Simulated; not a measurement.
# Sm2Tb6, PBE: a self-consistent calculation at fixed positions

Program: an electronic-structure code (development build), plane waves with its own PAW datasets. The cell is a known structure type with other elements put in, at an estimated volume. It was generated, and needn't be a real material.

## Input

Lengths are in Å, energies in eV and positions fractional. Keys for the starting density, mixing and convergence are left out.

```yaml
crystal:
  lattice:
    - [4.73577204, 4.73577204, 0.0]
    - [0.0, 4.73577204, 4.73577204]
    - [4.73577204, 0.0, 4.73577204]
  atoms:
    - { symbol: Sm, position: [0.0, 0.0, 0.0], spin: 5.0 }
    - { symbol: Sm, position: [0.5, 0.5, 0.5], spin: 5.0 }
    - { symbol: Tb, position: [0.0, 0.5, 0.0], spin: 6.0 }
    - { symbol: Tb, position: [0.5, 0.0, 0.5], spin: 6.0 }
    - { symbol: Tb, position: [0.0, 0.0, 0.5], spin: 6.0 }
    - { symbol: Tb, position: [0.5, 0.5, 0.0], spin: 6.0 }
    - { symbol: Tb, position: [0.0, 0.5, 0.5], spin: 6.0 }
    - { symbol: Tb, position: [0.5, 0.0, 0.0], spin: 6.0 }
kpoints:
  mp_grid: { grid: [4, 4, 4], shift: [0.0, 0.0, 0.0] }
magnetization:
  spin_polarized: true
scf:
  occupations: { method: fermi_dirac }
hamiltonian:
  pseudopotentials: { kind: paw }
  xc: pbe
basis:
  ecutwfc: 420
```

## Result

- Free energy: -76150.4497 eV per cell, -9518.8062 eV per atom (its zero depends on the PAW datasets)
- Energy extrapolated to zero smearing: -76149.7647 eV per cell
- Valence electrons: 146
- k-points at the start of the run: 8
- Spin: collinear
- Total spin moment of the cell: about 23.5 μB

Electrons near each atom are the smooth valence density's integral over a sphere (radii in Å: Sm 1.40, Tb 1.40). The spheres may overlap, only waves up to 11 Å⁻¹ are summed, and the values aren't ionic charges. The spin moments are the program's own, from other spheres that don't overlap.

| Atom | Electrons | Spin moment, μB |
|---|---|---|
| Sm 1 | 13.96 | -5.73 |
| Sm 2 | 13.96 | -5.73 |
| Tb 3 | 16.94 | 5.90 |
| Tb 4 | 16.94 | 5.90 |
| Tb 5 | 16.94 | 5.90 |
| Tb 6 | 16.94 | 5.90 |
| Tb 7 | 16.94 | 5.90 |
| Tb 8 | 16.94 | 5.90 |

Long-wave Fourier components of the smooth valence density, as its integral over the cell times exp(-iG·r), in electrons:

| h k l | d, Å | Re | Im |
|---|---|---|---|
| 0 1 1 | 4.736 | -5.90 | 0.00 |
| 1 0 1 | 4.736 | -5.90 | 0.00 |
| 1 1 0 | 4.736 | -5.90 | 0.00 |
| 0 1 -1 | 3.349 | -5.68 | 0.00 |
| 1 0 -1 | 3.349 | -5.68 | 0.00 |
| 1 1 2 | 3.349 | -5.68 | 0.00 |
| 1 -1 0 | 3.349 | -5.68 | 0.00 |
| 1 2 1 | 3.349 | -5.68 | 0.00 |
| 2 1 1 | 3.349 | -5.68 | 0.00 |
| 0 0 2 | 2.734 | 79.6 | 0.00 |
| 0 2 0 | 2.734 | 79.6 | 0.00 |
| 2 0 0 | 2.734 | 79.6 | 0.00 |
| 2 2 2 | 2.734 | 79.6 | 0.00 |
| 0 2 2 | 2.368 | 69.1 | 0.00 |

This state isn't known to be the ground state. An open f shell has many self-consistent states, and a run often ends in a higher one.
